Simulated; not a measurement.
# ISr2N, PBE: a self-consistent calculation at fixed positions

Program: an electronic-structure code (development build), plane waves with its own PAW datasets. The cell is strained, with displaced atoms. It was generated, and needn't be a real material.

## Input

Lengths are in Å, energies in eV and positions fractional. Keys for the starting density, mixing and convergence are left out.

```yaml
crystal:
  lattice:
    - [3.877605, -0.022282, 0.018912]
    - [-1.958099, 3.361462, -0.010037]
    - [0.049154, -2.234831, 7.343074]
  atoms:
    - { symbol: I, position: [0.039458, 0.024062, 0.002687] }
    - { symbol: Sr, position: [0.206171, 0.414745, 0.667751] }
    - { symbol: Sr, position: [0.740917, 0.541846, 0.338103] }
    - { symbol: "N", position: [0.495581, 0.992937, 0.466718] }
kpoints:
  mp_grid: { grid: [5, 6, 3], shift: [0.0, 0.0, 0.5] }
magnetization:
  spin_polarized: false
scf:
  occupations: { method: fermi_dirac }
  lower_state_search: "off"
hamiltonian:
  pseudopotentials: { kind: paw }
  xc: pbe
basis:
  ecutwfc: 420
```

## Result

- Free energy: -14988.9400 eV per cell, -3747.2350 eV per atom (its zero depends on the PAW datasets)
- Energy extrapolated to zero smearing: -14988.9400 eV per cell
- Valence electrons: 42
- k-points at the start of the run: 46
- Spin: not polarised

Electrons near each atom are the smooth valence density's integral over a sphere (radii in Å: I 1.40, Sr 1.40, N 1.02). The spheres may overlap, only waves up to 11 Å⁻¹ are summed, and the values aren't ionic charges.

| Atom | Electrons |
|---|---|
| I 1 | 15.22 |
| Sr 2 | 8.15 |
| Sr 3 | 8.31 |
| N 4 | 4.76 |

Long-wave Fourier components of the smooth valence density, as its integral over the cell times exp(-iG·r), in electrons:

| h k l | d, Å | Re | Im |
|---|---|---|---|
| 0 0 1 | 7.342 | 1.94 | -1.18 |
| 0 0 2 | 3.671 | 10.2 | 1.56 |
| 1 -1 0 | 3.330 | 10.0 | -0.94 |
| 0 1 -1 | 3.312 | 8.41 | -0.63 |
| 1 0 0 | 3.306 | 7.84 | -2.59 |
| 1 -1 1 | 3.233 | 4.62 | -0.61 |
| 0 1 0 | 3.205 | 5.18 | -2.71 |
| 1 0 -1 | 3.188 | 5.12 | -4.82 |
| 1 0 1 | 2.866 | 19.8 | -0.73 |
| 1 -1 -1 | 2.865 | 19.1 | -1.24 |
| 0 1 -2 | 2.862 | 19.7 | -1.22 |
| 1 -1 2 | 2.689 | 11.8 | -2.42 |
| 0 1 1 | 2.666 | 12.3 | -1.51 |
| 1 0 -2 | 2.651 | 12.3 | 0.52 |

This state isn't known to be the ground state.
